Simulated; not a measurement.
# CdBr2, PBE: a self-consistent calculation at fixed positions

Program: an electronic-structure code (development build), plane waves with its own PAW datasets. The cell is strained, with displaced atoms. It was generated, and needn't be a real material.

## Input

Lengths are in Å, energies in eV and positions fractional. Keys for the starting density, mixing and convergence are left out.

```yaml
crystal:
  lattice:
    - [1.88679, 3.173433, 0.053822]
    - [-2.035104, 3.259062, -0.006762]
    - [0.14489, -2.101355, 6.169096]
  atoms:
    - { symbol: Cd, position: [0.0348, 0.950347, 0.015152] }
    - { symbol: Br, position: [0.20888, 0.254656, 0.75282] }
    - { symbol: Br, position: [0.756386, 0.769577, 0.240297] }
kpoints:
  mp_grid: { grid: [6, 5, 3], shift: [0.5, 0.5, 0.5] }
magnetization:
  spin_polarized: false
scf:
  occupations: { method: fermi_dirac }
  lower_state_search: "off"
hamiltonian:
  pseudopotentials: { kind: paw }
  xc: pbe
basis:
  ecutwfc: 420
```

## Result

- Free energy: -13822.7163 eV per cell, -4607.5721 eV per atom (its zero depends on the PAW datasets)
- Energy extrapolated to zero smearing: -13822.7163 eV per cell
- Valence electrons: 34
- k-points at the start of the run: 45
- Spin: not polarised

Electrons near each atom are the smooth valence density's integral over a sphere (radii in Å: Cd 1.40, Br 1.40). The spheres may overlap, only waves up to 11 Å⁻¹ are summed, and the values aren't ionic charges.

| Atom | Electrons |
|---|---|
| Cd 1 | 18.86 |
| Br 2 | 6.14 |
| Br 3 | 6.25 |

Long-wave Fourier components of the smooth valence density, as its integral over the cell times exp(-iG·r), in electrons:

| h k l | d, Å | Re | Im |
|---|---|---|---|
| 0 0 1 | 6.182 | 18.2 | -1.64 |
| 0 1 0 | 3.346 | 14.0 | 4.36 |
| 1 0 0 | 3.249 | 14.7 | -2.94 |
| 0 1 -1 | 3.224 | 6.44 | 6.22 |
| 1 1 -1 | 3.158 | 12.1 | 2.58 |
| 0 0 2 | 3.091 | 7.46 | -2.87 |
| 1 0 -1 | 3.059 | 7.70 | -2.19 |
| 1 1 0 | 3.051 | 7.70 | 1.08 |
| 0 1 1 | 2.724 | 16.9 | 2.44 |
| 1 0 1 | 2.722 | 16.5 | -3.29 |
| 1 1 -2 | 2.623 | 15.8 | 3.38 |
| 0 1 -2 | 2.537 | 9.79 | 5.79 |
| 1 1 1 | 2.447 | 12.0 | 0.01 |
| 1 0 -2 | 2.417 | 10.5 | -0.39 |

This state isn't known to be the ground state.
